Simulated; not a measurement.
# LaCuB3, a composed functional: a self-consistent calculation at fixed positions

Program: an electronic-structure code (development build), plane waves with its own PAW datasets. The cell is a known structure type with other elements put in, then strained and with its atoms displaced. It was generated, and needn't be a real material.

## Input

Lengths are in Å, energies in eV and positions fractional. Keys for the starting density, mixing and convergence are left out.

```yaml
crystal:
  lattice:
    - [-0.006422, 3.64907, -0.004357]
    - [3.619674, -0.006422, -0.000904]
    - [1.807729, 1.826638, -4.445227]
  atoms:
    - { symbol: La, position: [0.125316, 0.157363, 0.741846] }
    - { symbol: Cu, position: [0.486802, 0.500412, 0.964369] }
    - { symbol: B, position: [0.864186, 0.33985, 0.212631] }
    - { symbol: B, position: [0.365315, 0.902578, 0.242742] }
    - { symbol: B, position: [0.782232, 0.755827, 0.51021] }
kpoints:
  mp_grid: { grid: [5, 5, 4], shift: [0.0, 0.5, 0.5] }
magnetization:
  spin_polarized: false
scf:
  occupations: { method: fermi_dirac, width: 0.0106 }
  lower_state_search: "off"
hamiltonian:
  pseudopotentials: { kind: paw }
  xc: { exchange: rpbe, correlation: vwn5 }
basis:
  ecutwfc: 420
```

## Result

- Free energy: -13467.1974 eV per cell, -2693.4395 eV per atom (its zero depends on the PAW datasets)
- Energy extrapolated to zero smearing: -13467.1972 eV per cell
- Valence electrons: 39
- k-points at the start of the run: 50
- Spin: not polarised

Electrons near each atom are the smooth valence density's integral over a sphere (radii in Å: La 1.40, Cu 1.40, B 1.15). The spheres may overlap, only waves up to 11 Å⁻¹ are summed, and the values aren't ionic charges.

| Atom | Electrons |
|---|---|
| La 1 | 8.57 |
| Cu 2 | 19.46 |
| B 3 | 2.68 |
| B 4 | 2.67 |
| B 5 | 2.79 |

Long-wave Fourier components of the smooth valence density, as its integral over the cell times exp(-iG·r), in electrons:

| h k l | d, Å | Re | Im |
|---|---|---|---|
| 0 0 1 | 4.443 | 14.4 | 6.49 |
| 1 0 1 | 3.378 | -11.6 | -2.32 |
| 1 0 0 | 3.373 | -11.5 | -3.12 |
| 0 1 1 | 3.353 | -11.7 | -2.89 |
| 0 1 0 | 3.352 | -12.1 | -2.81 |
| 1 -1 0 | 2.574 | 15.3 | 1.47 |
| 1 1 1 | 2.565 | 14.8 | 2.76 |
| 1 0 2 | 2.302 | -12.0 | -4.29 |
| 1 0 -1 | 2.297 | -14.0 | -0.42 |
| 0 1 2 | 2.293 | -13.1 | -2.65 |
| 0 1 -1 | 2.292 | -14.0 | 0.94 |
| 1 -1 1 | 2.229 | 10.2 | 7.37 |
| 1 -1 -1 | 2.226 | 11.6 | -5.05 |
| 1 1 2 | 2.224 | 9.58 | 9.81 |

This state isn't known to be the ground state.
